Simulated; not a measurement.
# K2OsCl6, r2SCANh: a self-consistent calculation at fixed positions

Program: an electronic-structure code (development build), plane waves with its own PAW datasets. The cell is a known structure type with other elements put in, at an estimated volume. It was generated, and needn't be a real material.

## Input

Lengths are in Å, energies in eV and positions fractional. Keys for the starting density, mixing and convergence are left out.

```yaml
crystal:
  lattice:
    - [0.0, 5.045257, 5.045257]
    - [5.045257, 0.0, 5.045257]
    - [5.045257, 5.045257, 0.0]
  atoms:
    - { symbol: K, position: [0.25, 0.25, 0.25] }
    - { symbol: K, position: [0.75, 0.75, 0.75] }
    - { symbol: Os, position: [0.0, 0.0, 0.0] }
    - { symbol: Cl, position: [0.756, 0.244, 0.244] }
    - { symbol: Cl, position: [0.244, 0.756, 0.244] }
    - { symbol: Cl, position: [0.244, 0.756, 0.756] }
    - { symbol: Cl, position: [0.756, 0.244, 0.756] }
    - { symbol: Cl, position: [0.244, 0.244, 0.756] }
    - { symbol: Cl, position: [0.756, 0.756, 0.244] }
kpoints:
  mp_grid: { grid: [2, 2, 2], shift: [0, 0, 0] }
magnetization:
  spin_polarized: false
scf:
  occupations: { method: fermi_dirac }
hamiltonian:
  pseudopotentials: { kind: paw }
  xc: r2scanh
basis:
  ecutwfc: 500
```

## Result

The hybrid ran on the mesh above. Its free energy and density were then corrected to a 3×3×3 mesh, by adding the change that an r2SCAN run showed between the two meshes.

- Free energy: -20992.7773 eV per cell, -2332.5308 eV per atom (its zero depends on the PAW datasets)
- Valence electrons: 76
- k-points at the start of the run: 3
- Spin: not polarised

Electrons near each atom are the smooth valence density's integral over a sphere (radii in Å: K 1.40, Os 1.40, Cl 1.28). The spheres may overlap, only waves up to 11 Å⁻¹ are summed, and the values aren't ionic charges.

| Atom | Electrons |
|---|---|
| K 1 | 7.77 |
| K 2 | 7.77 |
| Os 3 | 14.42 |
| Cl 4 | 6.18 |
| Cl 5 | 6.18 |
| Cl 6 | 6.18 |
| Cl 7 | 6.18 |
| Cl 8 | 6.18 |
| Cl 9 | 6.18 |

Long-wave Fourier components of the smooth valence density, as its integral over the cell times exp(-iG·r), in electrons:

| h k l | d, Å | Re | Im |
|---|---|---|---|
| 0 0 1 | 5.826 | 14.7 | 0.00 |
| 0 1 0 | 5.826 | 14.7 | 0.00 |
| 1 0 0 | 5.826 | 14.7 | 0.00 |
| 1 1 1 | 5.826 | 14.7 | 0.00 |
| 0 1 1 | 5.045 | 9.84 | 0.00 |
| 1 0 1 | 5.045 | 9.84 | 0.00 |
| 1 1 0 | 5.045 | 9.84 | 0.00 |
| 0 1 -1 | 3.567 | 13.2 | 0.00 |
| 1 0 -1 | 3.567 | 13.2 | 0.00 |
| 1 1 2 | 3.567 | 13.2 | 0.00 |
| 1 -1 0 | 3.567 | 13.2 | 0.00 |
| 1 2 1 | 3.567 | 13.2 | 0.00 |
| 2 1 1 | 3.567 | 13.2 | 0.00 |
| 0 1 2 | 3.042 | 8.78 | 0.00 |

This state isn't known to be the ground state.
